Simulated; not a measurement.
# DyKS2, r2SCAN: a self-consistent calculation at fixed positions

Program: an electronic-structure code (development build), plane waves with its own PAW datasets. The cell is a known structure type with other elements put in, then strained and with its atoms displaced. It was generated, and needn't be a real material.

## Input

Lengths are in Å, energies in eV and positions fractional. Keys for the starting density, mixing and convergence are left out.

```yaml
crystal:
  lattice:
    - [4.008368, -0.004457, 0.004009]
    - [-2.008043, 3.494144, -0.007548]
    - [-1.998354, 1.154839, 7.117284]
  atoms:
    - { symbol: Dy, position: [0.555741, 0.562661, 0.511184] }
    - { symbol: K, position: [0.072637, 0.096231, 0.009222] }
    - { symbol: S, position: [0.229857, 0.735212, 0.710552] }
    - { symbol: S, position: [0.760294, 0.244971, 0.278577] }
kpoints:
  mp_grid: { grid: [5, 5, 3], shift: [0.0, 0.5, 0.5] }
magnetization:
  spin_polarized: false
scf:
  occupations: { method: fermi_dirac }
  lower_state_search: standard
hamiltonian:
  pseudopotentials: { kind: paw }
  xc: r2scan
basis:
  ecutwfc: 500
```

## Result

- Free energy: -13975.3106 eV per cell, -3493.8276 eV per atom (its zero depends on the PAW datasets)
- Energy extrapolated to zero smearing: -13975.1835 eV per cell
- Valence electrons: 41
- k-points at the start of the run: 38
- Spin: not polarised

Electrons near each atom are the smooth valence density's integral over a sphere (radii in Å: Dy 1.40, K 1.40, S 1.32). The spheres may overlap, only waves up to 11 Å⁻¹ are summed, and the values aren't ionic charges.

| Atom | Electrons |
|---|---|
| Dy 1 | 17.78 |
| K 2 | 7.92 |
| S 3 | 5.47 |
| S 4 | 5.38 |

Long-wave Fourier components of the smooth valence density, as the integral over the cell of the density times exp(-iG·r), in electrons:

| h k l | d, Å | Re | Im |
|---|---|---|---|
| 0 0 1 | 7.121 | -12.3 | 0.69 |
| 0 0 2 | 3.561 | 13.3 | -3.07 |
| 0 1 0 | 3.448 | -8.19 | 2.05 |
| 1 -1 -1 | 3.433 | -7.04 | -0.46 |
| 1 0 0 | 3.428 | -7.10 | 2.23 |
| 0 1 1 | 3.316 | 10.2 | -10.0 |
| 1 -1 0 | 3.312 | 12.5 | 1.60 |
| 1 0 -1 | 3.303 | 11.7 | -5.83 |
| 0 1 -1 | 2.927 | 21.0 | -6.33 |
| 1 0 1 | 2.912 | 20.4 | -7.09 |
| 1 -1 -2 | 2.911 | 21.6 | 3.04 |
| 1 -1 1 | 2.703 | -5.84 | 0.71 |
| 0 1 2 | 2.700 | -4.62 | 3.22 |
| 1 0 -2 | 2.695 | -5.62 | 0.87 |

This state isn't known to be the ground state. Spin polarisation was switched off, and a magnetic state may lie much lower.
